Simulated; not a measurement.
# Ga6KTl2Cl, r2SCAN: a self-consistent calculation at fixed positions

Program: an electronic-structure code (development build), plane waves with its own PAW datasets. The cell is a known structure type with other elements put in, at an estimated volume. It was generated, and needn't be a real material.

## Input

Lengths are in Å, energies in eV and positions fractional. Keys for the starting density, mixing and convergence are left out.

```yaml
crystal:
  lattice:
    - [0.0, 4.934855, 4.934855]
    - [4.934855, 0.0, 4.934855]
    - [4.934855, 4.934855, 0.0]
  atoms:
    - { symbol: Ga, position: [0.773, 0.227, 0.227] }
    - { symbol: Ga, position: [0.227, 0.773, 0.227] }
    - { symbol: Ga, position: [0.227, 0.773, 0.773] }
    - { symbol: Ga, position: [0.773, 0.227, 0.773] }
    - { symbol: Ga, position: [0.227, 0.227, 0.773] }
    - { symbol: Ga, position: [0.773, 0.773, 0.227] }
    - { symbol: K, position: [0.5, 0.5, 0.5] }
    - { symbol: Tl, position: [0.25, 0.25, 0.25] }
    - { symbol: Tl, position: [0.75, 0.75, 0.75] }
    - { symbol: Cl, position: [0.0, 0.0, 0.0] }
kpoints:
  mp_grid: { grid: [3, 3, 3], shift: [0.0, 0.0, 0.0] }
magnetization:
  spin_polarized: false
scf:
  occupations: { method: fermi_dirac }
  lower_state_search: "off"
hamiltonian:
  pseudopotentials: { kind: paw }
  xc: r2scan
basis:
  ecutwfc: 500
```

## Result

- Free energy: -48277.1731 eV per cell, -4827.7173 eV per atom (its zero depends on the PAW datasets)
- Energy extrapolated to zero smearing: -48277.1145 eV per cell
- Valence electrons: 120
- k-points at the start of the run: 4
- Spin: not polarised

Electrons near each atom are the smooth valence density's integral over a sphere (radii in Å: Ga 1.40, K 1.40, Tl 1.40, Cl 1.28). The spheres may overlap, only waves up to 11 Å⁻¹ are summed, and the values aren't ionic charges.

| Atom | Electrons |
|---|---|
| Ga 1 | 12.00 |
| Ga 2 | 12.00 |
| Ga 3 | 12.00 |
| Ga 4 | 12.00 |
| Ga 5 | 12.00 |
| Ga 6 | 12.00 |
| K 7 | 8.19 |
| Tl 8 | 11.13 |
| Tl 9 | 11.13 |
| Cl 10 | 6.81 |

Long-wave Fourier components of the smooth valence density, as its integral over the cell times exp(-iG·r), in electrons:

| h k l | d, Å | Re | Im |
|---|---|---|---|
| 0 0 1 | 5.698 | 8.20 | 0.00 |
| 0 1 0 | 5.698 | 8.20 | 0.00 |
| 1 0 0 | 5.698 | 8.20 | 0.00 |
| 1 1 1 | 5.698 | 8.20 | 0.00 |
| 0 1 1 | 4.935 | 15.1 | 0.00 |
| 1 0 1 | 4.935 | 15.1 | 0.00 |
| 1 1 0 | 4.935 | 15.1 | 0.00 |
| 0 1 -1 | 3.490 | 7.68 | 0.00 |
| 1 0 -1 | 3.490 | 7.68 | 0.00 |
| 1 1 2 | 3.490 | 7.68 | 0.00 |
| 1 2 1 | 3.490 | 7.68 | 0.00 |
| 1 -1 0 | 3.490 | 7.68 | 0.00 |
| 2 1 1 | 3.490 | 7.68 | 0.00 |
| 0 1 2 | 2.976 | -4.00 | 0.00 |

This state isn't known to be the ground state.
